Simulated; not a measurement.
# Mg2Pb2Li4, a composed functional: a self-consistent calculation at fixed positions

Program: an electronic-structure code (development build), plane waves with its own PAW datasets. The cell is strained, with displaced atoms. It was generated, and needn't be a real material.

## Input

Lengths are in Å, energies in eV and positions fractional. Keys for the starting density, mixing and convergence are left out.

```yaml
crystal:
  lattice:
    - [-3.387521, 0.005973, 3.396889]
    - [3.377541, -0.00662, 3.386909]
    - [-0.012593, 6.77613, -0.000646]
  atoms:
    - { symbol: Mg, position: [0.980858, 0.9749, 0.997236] }
    - { symbol: Mg, position: [0.475231, 0.477501, 0.471657] }
    - { symbol: Pb, position: [0.964159, 0.988972, 0.479753] }
    - { symbol: Pb, position: [0.461043, 0.51772, 0.031039] }
    - { symbol: Li, position: [0.923542, 0.553841, 0.230454] }
    - { symbol: Li, position: [0.508993, 0.878847, 0.714872] }
    - { symbol: Li, position: [0.034173, 0.582395, 0.697127] }
    - { symbol: Li, position: [0.531123, 0.999205, 0.246955] }
kpoints:
  mp_grid: { grid: [4, 4, 3], shift: [0.0, 0.0, 0.5] }
magnetization:
  spin_polarized: false
scf:
  occupations: { method: fermi_dirac, width: 0.0737 }
  lower_state_search: "off"
hamiltonian:
  pseudopotentials: { kind: paw }
  xc: { exchange: { slater: 0.88, rpbe: 0.12 }, correlation: lda }
basis:
  ecutwfc: 420
```

## Result

- Free energy: -27927.4686 eV per cell, -3490.9336 eV per atom (its zero depends on the PAW datasets)
- Energy extrapolated to zero smearing: -27927.4428 eV per cell
- Valence electrons: 60
- k-points at the start of the run: 26
- Spin: not polarised

Electrons near each atom are the smooth valence density's integral over a sphere (radii in Å: Mg 1.40, Pb 1.40, Li 1.40). The spheres may overlap, only waves up to 11 Å⁻¹ are summed, and the values aren't ionic charges.

| Atom | Electrons |
|---|---|
| Mg 1 | 8.84 |
| Mg 2 | 8.92 |
| Pb 3 | 12.22 |
| Pb 4 | 12.19 |
| Li 5 | 2.92 |
| Li 6 | 2.78 |
| Li 7 | 2.85 |
| Li 8 | 2.89 |

Long-wave Fourier components of the smooth valence density, as the integral over the cell of the density times exp(-iG·r), in electrons:

| h k l | d, Å | Re | Im |
|---|---|---|---|
| 0 0 1 | 6.776 | -1.06 | -5.57 |
| 1 0 0 | 4.797 | -0.20 | 0.70 |
| 0 1 0 | 4.783 | -0.21 | 5.72 |
| 1 0 1 | 3.920 | -1.51 | 0.27 |
| 0 1 -1 | 3.913 | -1.55 | 0.39 |
| 1 0 -1 | 3.911 | -4.18 | -4.19 |
| 0 1 1 | 3.903 | -4.85 | 3.87 |
| 1 1 0 | 3.392 | 23.9 | 7.99 |
| 0 0 2 | 3.388 | 23.1 | -0.87 |
| 1 -1 0 | 3.382 | 24.6 | 3.87 |
| 1 1 -1 | 3.033 | -0.11 | 1.03 |
| 1 1 1 | 3.033 | 1.68 | -3.91 |
| 1 -1 1 | 3.031 | -0.79 | -2.54 |
| 1 -1 -1 | 3.022 | 1.40 | 4.05 |

This state isn't known to be the ground state.
